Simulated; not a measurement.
# NiCr2S3Mg, r2SCAN: a self-consistent calculation at fixed positions

Program: an electronic-structure code (development build), plane waves with its own PAW datasets. The cell is a crystal's, with a point defect. It was generated, and needn't be a real material.

## Input

Lengths are in Å, energies in eV and positions fractional. Keys for the starting density, mixing and convergence are left out.

```yaml
crystal:
  lattice:
    - [-0.04923, 3.405528, 0.023143]
    - [5.848267, -0.085504, -0.026022]
    - [-2.823857, 1.706362, -5.471439]
  atoms:
    - { symbol: Ni, position: [0.496523, 0.503803, 0.997523] }
    - { symbol: Cr, position: [0.246188, 0.768523, 0.505515] }
    - { symbol: Cr, position: [0.745421, 0.244864, 0.486561] }
    - { symbol: S, position: [0.890647, 0.48119, 0.263866] }
    - { symbol: S, position: [0.104899, 0.526524, 0.737383] }
    - { symbol: Mg, position: [0.366978, 0.939118, 0.240624] }
    - { symbol: S, position: [0.614288, 0.070907, 0.766759] }
kpoints:
  mp_grid: { grid: [6, 4, 4], shift: [0.5, 0.0, 0.0] }
magnetization:
  spin_polarized: false
scf:
  occupations: { method: gaussian, width: 0.0109 }
  lower_state_search: "off"
hamiltonian:
  pseudopotentials: { kind: paw }
  xc: r2scan
total_charge: 2
basis:
  ecutwfc: 500
```

## Result

- Free energy: -17274.7570 eV per cell, -2467.8224 eV per atom (its zero depends on the PAW datasets)
- Energy extrapolated to zero smearing: -17274.7566 eV per cell
- Valence electrons: 72
- k-points at the start of the run: 48
- Spin: not polarised

Electrons near each atom are the smooth valence density's integral over a sphere (radii in Å: Ni 1.38, Cr 1.40, S 1.32, Mg 1.40). The spheres may overlap, only waves up to 11 Å⁻¹ are summed, and the values aren't ionic charges.

| Atom | Electrons |
|---|---|
| Ni 1 | 17.67 |
| Cr 2 | 13.28 |
| Cr 3 | 13.34 |
| S 4 | 5.33 |
| S 5 | 5.28 |
| Mg 6 | 9.21 |
| S 7 | 5.20 |

Long-wave Fourier components of the smooth valence density, as its integral over the cell times exp(-iG·r), in electrons:

| h k l | d, Å | Re | Im |
|---|---|---|---|
| 0 0 1 | 5.495 | -7.67 | -4.39 |
| 0 1 0 | 5.219 | -11.2 | 1.78 |
| 0 1 -1 | 5.104 | -18.7 | 4.48 |
| 1 0 0 | 3.264 | -16.6 | -3.79 |
| 1 0 1 | 3.240 | -17.4 | 2.20 |
| 0 1 1 | 3.142 | -12.2 | -3.95 |
| 0 1 -2 | 3.067 | -18.9 | -0.71 |
| 1 -1 1 | 2.979 | 25.5 | 6.33 |
| 0 2 -1 | 2.922 | 23.4 | 0.76 |
| 1 1 0 | 2.905 | 24.9 | -4.68 |
| 0 0 2 | 2.748 | 17.1 | 1.02 |
| 1 -1 0 | 2.647 | -15.5 | -3.04 |
| 0 2 0 | 2.609 | 5.60 | 3.64 |
| 1 -1 2 | 2.591 | 6.78 | 1.80 |

This state isn't known to be the ground state.
